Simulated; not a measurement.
# B3N6NaSr4, r2SCAN: a self-consistent calculation at fixed positions

Program: an electronic-structure code (development build), plane waves with its own PAW datasets. The cell is disordered. It was generated, and needn't be a real material.

## Input

Lengths are in Å, energies in eV and positions fractional. Keys for the starting density, mixing and convergence are left out.

```yaml
crystal:
  lattice:
    - [6.437426, -0.150706, -0.372571]
    - [-0.291563, 5.602061, -0.116646]
    - [0.970601, 0.017006, 6.304461]
  atoms:
    - { symbol: B, position: [0.013437, 0.509324, 0.968222] }
    - { symbol: B, position: [0.689696, 0.534237, 0.483245] }
    - { symbol: B, position: [0.6411, 0.059253, 0.217338] }
    - { symbol: "N", position: [0.014629, 0.241791, 0.767153] }
    - { symbol: "N", position: [0.884742, 0.712572, 0.175618] }
    - { symbol: "N", position: [0.817727, 0.843352, 0.4334] }
    - { symbol: "N", position: [0.792641, 0.274055, 0.616949] }
    - { symbol: "N", position: [0.777574, 0.291969, 0.028139] }
    - { symbol: "N", position: [0.317452, 0.897803, 0.881868] }
    - { symbol: Na, position: [0.001504, 0.196622, 0.290977] }
    - { symbol: Sr, position: [0.40342, 0.171864, 0.558835] }
    - { symbol: Sr, position: [0.127578, 0.647298, 0.572866] }
    - { symbol: Sr, position: [0.405194, 0.434494, 0.038249] }
    - { symbol: Sr, position: [0.721007, 0.885879, 0.833484] }
kpoints:
  mp_grid: { grid: [3, 3, 3], shift: [0.5, 0.0, 0.5] }
magnetization:
  spin_polarized: false
scf:
  occupations: { method: gaussian, width: 0.0651 }
  lower_state_search: "off"
hamiltonian:
  pseudopotentials: { kind: paw }
  xc: r2scan
basis:
  ecutwfc: 500
```

## Result

- Free energy: -18472.6469 eV per cell, -1319.4748 eV per atom (its zero depends on the PAW datasets)
- Energy extrapolated to zero smearing: -18472.6384 eV per cell
- Valence electrons: 88
- k-points at the start of the run: 14
- Spin: not polarised

Electrons near each atom are the smooth valence density's integral over a sphere (radii in Å: B 1.15, N 1.02, Na 1.40, Sr 1.40). The spheres may overlap, only waves up to 11 Å⁻¹ are summed, and the values aren't ionic charges.

| Atom | Electrons |
|---|---|
| B 1 | 2.46 |
| B 2 | 2.38 |
| B 3 | 2.29 |
| N 4 | 4.54 |
| N 5 | 4.50 |
| N 6 | 4.60 |
| N 7 | 4.60 |
| N 8 | 4.62 |
| N 9 | 4.49 |
| Na 10 | 8.47 |
| Sr 11 | 8.21 |
| Sr 12 | 8.15 |
| Sr 13 | 8.06 |
| Sr 14 | 8.19 |

Long-wave Fourier components of the smooth valence density, as its integral over the cell times exp(-iG·r), in electrons:

| h k l | d, Å | Re | Im |
|---|---|---|---|
| 1 0 0 | 6.404 | 8.99 | 8.70 |
| 0 0 1 | 6.349 | -1.41 | 5.55 |
| 0 1 0 | 5.595 | 1.71 | -8.79 |
| 1 0 1 | 4.735 | -1.63 | -3.57 |
| 1 -1 0 | 4.372 | -1.68 | 5.06 |
| 1 0 -1 | 4.313 | -9.30 | 6.43 |
| 0 1 -1 | 4.237 | -0.64 | -1.93 |
| 0 1 1 | 4.159 | -5.86 | 3.93 |
| 1 1 0 | 4.071 | -2.94 | 5.57 |
| 1 -1 1 | 3.740 | 1.38 | -3.71 |
| 1 1 1 | 3.500 | 3.67 | -5.01 |
| 1 -1 -1 | 3.476 | 1.49 | 13.8 |
| 1 1 -1 | 3.358 | 3.83 | -0.69 |
| 2 0 0 | 3.202 | -1.17 | 10.8 |

This state isn't known to be the ground state.
